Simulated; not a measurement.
# DyGa3, PBE: a self-consistent calculation at fixed positions

Program: an electronic-structure code (development build), plane waves with its own PAW datasets. The cell is a known structure type with other elements put in, then strained and with its atoms displaced. It was generated, and needn't be a real material.

## Input

Lengths are in Å, energies in eV and positions fractional. Keys for the starting density, mixing and convergence are left out.

```yaml
crystal:
  lattice:
    - [4.184537, 0.014883, 0.061717]
    - [0.014883, 4.346828, 0.019376]
    - [0.061717, 0.019376, 4.158428]
  atoms:
    - { symbol: Dy, position: [0.961728, 0.035779, 0.00075] }
    - { symbol: Ga, position: [0.019871, 0.490333, 0.51923] }
    - { symbol: Ga, position: [0.50984, 0.977681, 0.509171] }
    - { symbol: Ga, position: [0.524347, 0.493736, 0.011593] }
kpoints:
  mp_grid: { grid: [4, 4, 4], shift: [0.5, 0.0, 0.5] }
magnetization:
  spin_polarized: false
scf:
  occupations: { method: fermi_dirac }
  lower_state_search: "off"
hamiltonian:
  pseudopotentials: { kind: paw }
  xc: pbe
basis:
  ecutwfc: 420
```

## Result

- Free energy: -21952.5893 eV per cell, -5488.1473 eV per atom (its zero depends on the PAW datasets)
- Energy extrapolated to zero smearing: -21952.2350 eV per cell
- Valence electrons: 59
- k-points at the start of the run: 32
- Spin: not polarised

Electrons near each atom are the smooth valence density's integral over a sphere (radii in Å: Dy 1.40, Ga 1.40). The spheres may overlap, only waves up to 11 Å⁻¹ are summed, and the values aren't ionic charges.

| Atom | Electrons |
|---|---|
| Dy 1 | 18.12 |
| Ga 2 | 11.96 |
| Ga 3 | 11.99 |
| Ga 4 | 11.98 |

Long-wave Fourier components of the smooth valence density, as its integral over the cell times exp(-iG·r), in electrons:

| h k l | d, Å | Re | Im |
|---|---|---|---|
| 0 1 0 | 4.347 | 4.53 | -3.11 |
| 1 0 0 | 4.183 | 4.46 | 4.66 |
| 0 0 1 | 4.157 | 4.89 | 1.05 |
| 1 1 0 | 3.024 | 3.57 | -0.96 |
| 0 1 1 | 3.018 | 3.26 | -3.90 |
| 1 -1 0 | 3.004 | 2.35 | 7.47 |
| 1 0 1 | 2.993 | 3.60 | 6.13 |
| 0 1 -1 | 2.991 | 3.29 | -3.93 |
| 1 0 -1 | 2.906 | 3.03 | 3.71 |
| 1 1 1 | 2.478 | 34.7 | -2.70 |
| 1 -1 1 | 2.452 | 32.7 | -1.85 |
| 1 -1 -1 | 2.418 | 33.0 | 2.15 |
| 1 1 -1 | 2.414 | 34.2 | 1.41 |
| 0 2 0 | 2.173 | 30.3 | -0.59 |

This state isn't known to be the ground state.
